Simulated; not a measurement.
# Lu4Ba3O9, r2SCAN: a self-consistent calculation at fixed positions

Program: an electronic-structure code (development build), plane waves with its own PAW datasets. The cell is strained, with displaced atoms. It was generated, and needn't be a real material.

## Input

Lengths are in Å, energies in eV and positions fractional. Keys for the starting density, mixing and convergence are left out.

```yaml
crystal:
  lattice:
    - [2.992069, 5.246544, -0.006926]
    - [-3.029474, 5.26814, -0.025115]
    - [0.037357, -3.530207, 8.349793]
  atoms:
    - { symbol: Lu, position: [0.436717, 0.42038, 0.302617] }
    - { symbol: Ba, position: [0.979224, 0.023007, 0.003486] }
    - { symbol: Lu, position: [0.872615, 0.858971, 0.602814] }
    - { symbol: Ba, position: [0.180095, 0.164421, 0.52897] }
    - { symbol: Lu, position: [0.722608, 0.731317, 0.197256] }
    - { symbol: Lu, position: [0.322175, 0.322856, 0.954686] }
    - { symbol: Ba, position: [0.575173, 0.592796, 0.75775] }
    - { symbol: O, position: [0.151975, 0.034587, 0.771249] }
    - { symbol: O, position: [0.589863, 0.14076, 0.767599] }
    - { symbol: O, position: [0.023759, 0.583246, 0.765093] }
    - { symbol: O, position: [0.100682, 0.603941, 0.420219] }
    - { symbol: O, position: [0.728773, 0.121936, 0.42226] }
    - { symbol: O, position: [0.615759, 0.7029, 0.424645] }
    - { symbol: O, position: [0.052427, 0.489586, 0.116118] }
    - { symbol: O, position: [0.558621, 0.046782, 0.105563] }
    - { symbol: O, position: [0.482573, 0.570883, 0.111782] }
kpoints:
  mp_grid: { grid: [4, 4, 2], shift: [0.0, 0.5, 0.5] }
magnetization:
  spin_polarized: false
scf:
  occupations: { method: fermi_dirac, width: 0.1415 }
  lower_state_search: "off"
hamiltonian:
  pseudopotentials: { kind: paw }
  xc: r2scan
basis:
  ecutwfc: 500
```

## Result

- Free energy: -82015.2082 eV per cell, -5125.9505 eV per atom (its zero depends on the PAW datasets)
- Energy extrapolated to zero smearing: -82015.2082 eV per cell
- Valence electrons: 184
- k-points at the start of the run: 16
- Spin: not polarised

Electrons near each atom are the smooth valence density's integral over a sphere (radii in Å: Lu 1.40, Ba 1.40, O 0.95). The spheres may overlap, only waves up to 11 Å⁻¹ are summed, and the values aren't ionic charges.

| Atom | Electrons |
|---|---|
| Lu 1 | 23.16 |
| Ba 2 | 7.41 |
| Lu 3 | 23.16 |
| Ba 4 | 7.41 |
| Lu 5 | 23.61 |
| Lu 6 | 23.25 |
| Ba 7 | 7.38 |
| O 8 | 5.70 |
| O 9 | 5.71 |
| O 10 | 5.69 |
| O 11 | 5.71 |
| O 12 | 5.71 |
| O 13 | 5.71 |
| O 14 | 5.80 |
| O 15 | 5.82 |
| O 16 | 5.84 |

Long-wave Fourier components of the smooth valence density, as the integral over the cell of the density times exp(-iG·r), in electrons:

| h k l | d, Å | Re | Im |
|---|---|---|---|
| 0 0 1 | 8.339 | 4.10 | -15.9 |
| 1 1 -1 | 5.151 | -14.0 | -9.02 |
| 0 1 0 | 5.122 | -16.0 | 7.98 |
| 1 0 0 | 5.102 | -16.2 | 9.98 |
| 0 1 -1 | 4.848 | -21.5 | -50.2 |
| 1 1 0 | 4.836 | -24.6 | 49.0 |
| 1 0 -1 | 4.805 | -26.7 | -50.4 |
| 0 0 2 | 4.169 | -7.92 | -8.92 |
| 1 1 -2 | 4.036 | 1.22 | -8.98 |
| 1 0 1 | 4.007 | -4.36 | 9.32 |
| 0 1 1 | 4.001 | -4.00 | 7.98 |
| 0 1 -2 | 3.634 | -19.1 | 1.78 |
| 1 1 1 | 3.613 | -16.2 | -1.62 |
| 1 0 -2 | 3.605 | -14.3 | 2.21 |

This state isn't known to be the ground state.
